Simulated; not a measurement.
# Co2Si2Ce, PBE: a self-consistent calculation at fixed positions

Program: an electronic-structure code (development build), plane waves with its own PAW datasets. The cell is a known structure type with other elements put in, at an estimated volume. It was generated, and needn't be a real material.

## Input

Lengths are in Å, energies in eV and positions fractional. Keys for the starting density, mixing and convergence are left out.

```yaml
crystal:
  lattice:
    - [0.0, 4.13947, 0.0]
    - [4.13947, 0.0, 0.0]
    - [2.069735, 2.069735, -4.89483]
  atoms:
    - { symbol: Co, position: [0.75, 0.25, 0.5] }
    - { symbol: Co, position: [0.25, 0.75, 0.5] }
    - { symbol: Si, position: [0.375, 0.375, 0.25] }
    - { symbol: Si, position: [0.625, 0.625, 0.75] }
    - { symbol: Ce, position: [0.0, 0.0, 0.0] }
kpoints:
  mp_grid: { grid: [5, 5, 4], shift: [0.5, 0.5, 0.5] }
magnetization:
  spin_polarized: false
scf:
  occupations: { method: gaussian, width: 0.0315 }
  lower_state_search: "off"
hamiltonian:
  pseudopotentials: { kind: paw }
  xc: pbe
basis:
  ecutwfc: 420
```

## Result

- Free energy: -18102.8598 eV per cell, -3620.5720 eV per atom (its zero depends on the PAW datasets)
- Energy extrapolated to zero smearing: -18102.8586 eV per cell
- Valence electrons: 54
- k-points at the start of the run: 30
- Spin: not polarised

Electrons near each atom are the smooth valence density's integral over a sphere (radii in Å: Co 1.39, Si 1.40, Ce 1.40). The spheres may overlap, only waves up to 11 Å⁻¹ are summed, and the values aren't ionic charges.

| Atom | Electrons |
|---|---|
| Co 1 | 16.75 |
| Co 2 | 16.75 |
| Si 3 | 3.59 |
| Si 4 | 3.59 |
| Ce 5 | 9.34 |

Long-wave Fourier components of the smooth valence density, as its integral over the cell times exp(-iG·r), in electrons:

| h k l | d, Å | Re | Im |
|---|---|---|---|
| 0 0 1 | 4.895 | -22.0 | 0.00 |
| 0 1 0 | 3.813 | 3.80 | 0.00 |
| 0 1 1 | 3.813 | 3.79 | 0.00 |
| 1 0 0 | 3.813 | 3.80 | 0.00 |
| 1 0 1 | 3.813 | 3.79 | 0.00 |
| 1 1 1 | 2.927 | -18.6 | 0.00 |
| 1 -1 0 | 2.927 | -18.7 | 0.00 |
| 0 1 2 | 2.563 | 4.13 | 0.00 |
| 0 1 -1 | 2.563 | 4.14 | 0.00 |
| 1 0 2 | 2.563 | 4.13 | 0.00 |
| 1 0 -1 | 2.563 | 4.14 | 0.00 |
| 1 1 0 | 2.512 | 25.8 | 0.00 |
| 1 1 2 | 2.512 | 25.8 | 0.00 |
| 1 -1 1 | 2.512 | 25.8 | 0.00 |

This state isn't known to be the ground state.
